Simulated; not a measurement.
# Cl2O8Cu4As2, PBE: a self-consistent calculation at fixed positions

Program: an electronic-structure code (development build), plane waves with its own PAW datasets. The cell is strained, with displaced atoms. It was generated, and needn't be a real material.

## Input

Lengths are in Å, energies in eV and positions fractional. Keys for the starting density, mixing and convergence are left out.

```yaml
crystal:
  lattice:
    - [6.916252, 0.012557, 0.001347]
    - [0.012031, 6.618895, -0.011127]
    - [-0.095924, -0.008498, 4.956751]
  atoms:
    - { symbol: Cl, position: [0.2331, 0.236313, 0.856573] }
    - { symbol: Cl, position: [0.745662, 0.754236, 0.157509] }
    - { symbol: O, position: [0.199873, 0.535077, 0.319311] }
    - { symbol: O, position: [0.80792, 0.046847, 0.695775] }
    - { symbol: O, position: [0.804557, 0.450665, 0.695425] }
    - { symbol: O, position: [0.197966, 0.954273, 0.311859] }
    - { symbol: Cu, position: [0.998797, 0.99791, 0.003666] }
    - { symbol: Cu, position: [0.006976, 0.496941, 0.990396] }
    - { symbol: O, position: [0.445939, 0.75774, 0.670752] }
    - { symbol: O, position: [0.562352, 0.246042, 0.343489] }
    - { symbol: O, position: [0.064407, 0.740981, 0.756592] }
    - { symbol: O, position: [0.94131, 0.252233, 0.25036] }
    - { symbol: Cu, position: [0.268398, 0.247794, 0.357798] }
    - { symbol: Cu, position: [0.709867, 0.745553, 0.661401] }
    - { symbol: As, position: [0.248565, 0.738625, 0.493799] }
    - { symbol: As, position: [0.747801, 0.243694, 0.490985] }
kpoints:
  mp_grid: { grid: [3, 3, 4], shift: [0.5, 0.5, 0.5] }
magnetization:
  spin_polarized: false
scf:
  occupations: { method: fermi_dirac }
  lower_state_search: "off"
hamiltonian:
  pseudopotentials: { kind: paw }
  xc: pbe
basis:
  ecutwfc: 420
```

## Result

- Free energy: -42901.8933 eV per cell, -2681.3683 eV per atom (its zero depends on the PAW datasets)
- Energy extrapolated to zero smearing: -42901.6599 eV per cell
- Valence electrons: 168
- k-points at the start of the run: 18
- Spin: not polarised

Electrons near each atom are the smooth valence density's integral over a sphere (radii in Å: Cl 1.28, O 0.95, Cu 1.40, As 1.40). The spheres may overlap, only waves up to 11 Å⁻¹ are summed, and the values aren't ionic charges.

| Atom | Electrons |
|---|---|
| Cl 1 | 6.28 |
| Cl 2 | 6.23 |
| O 3 | 5.85 |
| O 4 | 5.76 |
| O 5 | 5.73 |
| O 6 | 5.75 |
| Cu 7 | 18.56 |
| Cu 8 | 18.55 |
| O 9 | 5.87 |
| O 10 | 6.09 |
| O 11 | 5.64 |
| O 12 | 5.66 |
| Cu 13 | 18.60 |
| Cu 14 | 18.71 |
| As 15 | 16.75 |
| As 16 | 17.27 |

Long-wave Fourier components of the smooth valence density, as its integral over the cell times exp(-iG·r), in electrons:

| h k l | d, Å | Re | Im |
|---|---|---|---|
| 1 0 0 | 6.915 | 36.9 | -1.05 |
| 0 1 0 | 6.619 | -0.02 | -0.68 |
| 0 0 1 | 4.957 | -17.4 | 0.91 |
| 1 1 0 | 4.790 | -6.04 | -1.88 |
| 1 -1 0 | 4.773 | 5.11 | 4.55 |
| 1 0 -1 | 4.066 | 66.8 | 2.01 |
| 1 0 1 | 3.993 | 9.46 | 0.35 |
| 0 1 -1 | 3.974 | 33.1 | 3.54 |
| 0 1 1 | 3.961 | -31.4 | 0.02 |
| 1 1 -1 | 3.472 | -18.0 | 2.14 |
| 2 0 0 | 3.458 | -28.0 | -6.71 |
| 1 -1 -1 | 3.457 | 17.2 | -0.18 |
| 1 -1 1 | 3.420 | 7.37 | -0.91 |
| 1 1 1 | 3.418 | -5.82 | -2.61 |

This state isn't known to be the ground state.
